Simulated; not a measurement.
# Bi2I2, r2SCAN: a self-consistent calculation at fixed positions

Program: an electronic-structure code (development build), plane waves with its own PAW datasets. The cell is a known structure type with other elements put in, then strained and with its atoms displaced. It was generated, and needn't be a real material.

## Input

Lengths are in Å, energies in eV and positions fractional. Keys for the starting density, mixing and convergence are left out.

```yaml
crystal:
  lattice:
    - [4.740542, 0.109679, -0.032949]
    - [2.215638, -6.737343, 0.073003]
    - [0.037759, 0.072732, -5.342857]
  atoms:
    - { symbol: Bi, position: [0.368743, 0.240087, 0.736791] }
    - { symbol: Bi, position: [0.65179, 0.707276, 0.150561] }
    - { symbol: I, position: [0.125074, 0.713747, 0.721821] }
    - { symbol: I, position: [0.951106, 0.246196, 0.254766] }
kpoints:
  mp_grid: { grid: [4, 3, 4], shift: [0.5, 0.0, 0.5] }
magnetization:
  spin_polarized: false
scf:
  occupations: { method: fermi_dirac }
  lower_state_search: "off"
hamiltonian:
  pseudopotentials: { kind: paw }
  xc: r2scan
basis:
  ecutwfc: 500
```

## Result

- Free energy: -39876.4181 eV per cell, -9969.1045 eV per atom (its zero depends on the PAW datasets)
- Energy extrapolated to zero smearing: -39876.3466 eV per cell
- Valence electrons: 64
- k-points at the start of the run: 24
- Spin: not polarised

Electrons near each atom are the smooth valence density's integral over a sphere (radii in Å: Bi 1.40, I 1.40). The spheres may overlap, only waves up to 11 Å⁻¹ are summed, and the values aren't ionic charges.

| Atom | Electrons |
|---|---|
| Bi 1 | 12.61 |
| Bi 2 | 12.61 |
| I 3 | 14.98 |
| I 4 | 14.98 |

Long-wave Fourier components of the smooth valence density, as the integral over the cell of the density times exp(-iG·r), in electrons:

| h k l | d, Å | Re | Im |
|---|---|---|---|
| 0 1 0 | 6.785 | -5.64 | -0.83 |
| 0 0 1 | 5.341 | 3.03 | 1.97 |
| 1 0 0 | 4.537 | 8.19 | -4.41 |
| 1 1 0 | 4.410 | -3.97 | -2.79 |
| 0 1 -1 | 4.252 | 5.23 | 5.21 |
| 0 1 1 | 4.144 | -7.53 | 4.60 |
| 1 0 1 | 3.495 | 19.6 | 1.37 |
| 1 0 -1 | 3.422 | -27.8 | 10.8 |
| 1 1 1 | 3.407 | -34.8 | -5.94 |
| 1 1 -1 | 3.394 | 27.0 | -5.76 |
| 0 2 0 | 3.393 | -37.4 | -11.0 |
| 1 -1 0 | 3.348 | 1.84 | 1.44 |
| 1 2 0 | 3.199 | -7.55 | 3.18 |
| 0 2 -1 | 2.898 | -2.91 | -0.36 |

This state isn't known to be the ground state.
